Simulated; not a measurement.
# Cr2Cl4, B3LYP: a self-consistent calculation at fixed positions

Program: an electronic-structure code (development build), plane waves with its own PAW datasets. The cell matches entry 9009085 of the Crystallography Open Database, at 1.023 times its volume per atom.

## Input

Lengths are in Å, energies in eV and positions fractional. Keys for the starting density, mixing and convergence are left out.

```yaml
crystal:
  lattice:
    - [6.02024559, 0.0, 0.0]
    - [0.0, 6.67527733, 0.0]
    - [0.0, 0.0, 3.5150011]
  atoms:
    - { symbol: Cr, position: [0.0, 0.0, 0.0], spin: 3.0 }
    - { symbol: Cr, position: [0.5, 0.5, 0.5], spin: 3.0 }
    - { symbol: Cl, position: [0.278, 0.362, 0.0] }
    - { symbol: Cl, position: [0.722, 0.638, 0.0] }
    - { symbol: Cl, position: [0.778, 0.138, 0.5] }
    - { symbol: Cl, position: [0.222, 0.862, 0.5] }
kpoints:
  mp_grid: { grid: [2, 2, 3], shift: [0, 0, 0] }
magnetization:
  spin_polarized: true
scf:
  occupations: { method: cold, width: 0.0528 }
  lower_state_search: full
hamiltonian:
  pseudopotentials: { kind: paw }
  xc: b3lyp
basis:
  ecutwfc: 420
```

## Result

The hybrid ran on the mesh above. Its free energy and density were then corrected to a 3×3×5 mesh, by adding the change that a BLYP run showed between the two meshes.

- Free energy: -11114.1372 eV per cell, -1852.3562 eV per atom (its zero depends on the PAW datasets)
- Valence electrons: 56
- Spin: collinear
- Total spin moment of the cell: about 0.0 μB

Electrons near each atom are the smooth valence density's integral over a sphere (radii in Å: Cr 1.40, Cl 1.28). The spheres may overlap, only waves up to 11 Å⁻¹ are summed, and the values aren't ionic charges. The spin moments are the program's own, from other spheres that don't overlap.

| Atom | Electrons | Spin moment, μB |
|---|---|---|
| Cr 1 | 13.03 | -3.43 |
| Cr 2 | 13.03 | 3.43 |
| Cl 3 | 6.30 | -0.02 |
| Cl 4 | 6.30 | -0.02 |
| Cl 5 | 6.30 | 0.02 |
| Cl 6 | 6.30 | 0.02 |

Long-wave Fourier components of the smooth valence density, as its integral over the cell times exp(-iG·r), in electrons:

| h k l | d, Å | Re | Im |
|---|---|---|---|
| 1 1 0 | 4.471 | 24.8 | 0.00 |
| 1 -1 0 | 4.471 | 24.8 | 0.00 |
| 0 2 0 | 3.338 | 17.4 | 0.00 |
| 0 1 1 | 3.110 | 9.46 | 0.00 |
| 0 1 -1 | 3.110 | 9.46 | 0.00 |
| 1 0 1 | 3.035 | 16.3 | 0.00 |
| 1 0 -1 | 3.035 | 16.3 | 0.00 |
| 2 0 0 | 3.010 | 5.59 | 0.00 |
| 1 2 0 | 2.919 | 13.1 | 0.00 |
| 1 -2 0 | 2.919 | -13.1 | 0.00 |
| 1 1 1 | 2.763 | -9.35 | 0.00 |
| 1 1 -1 | 2.763 | -9.35 | 0.00 |
| 1 -1 1 | 2.763 | 9.35 | 0.00 |
| 1 -1 -1 | 2.763 | 9.35 | 0.00 |

This state isn't known to be the ground state.
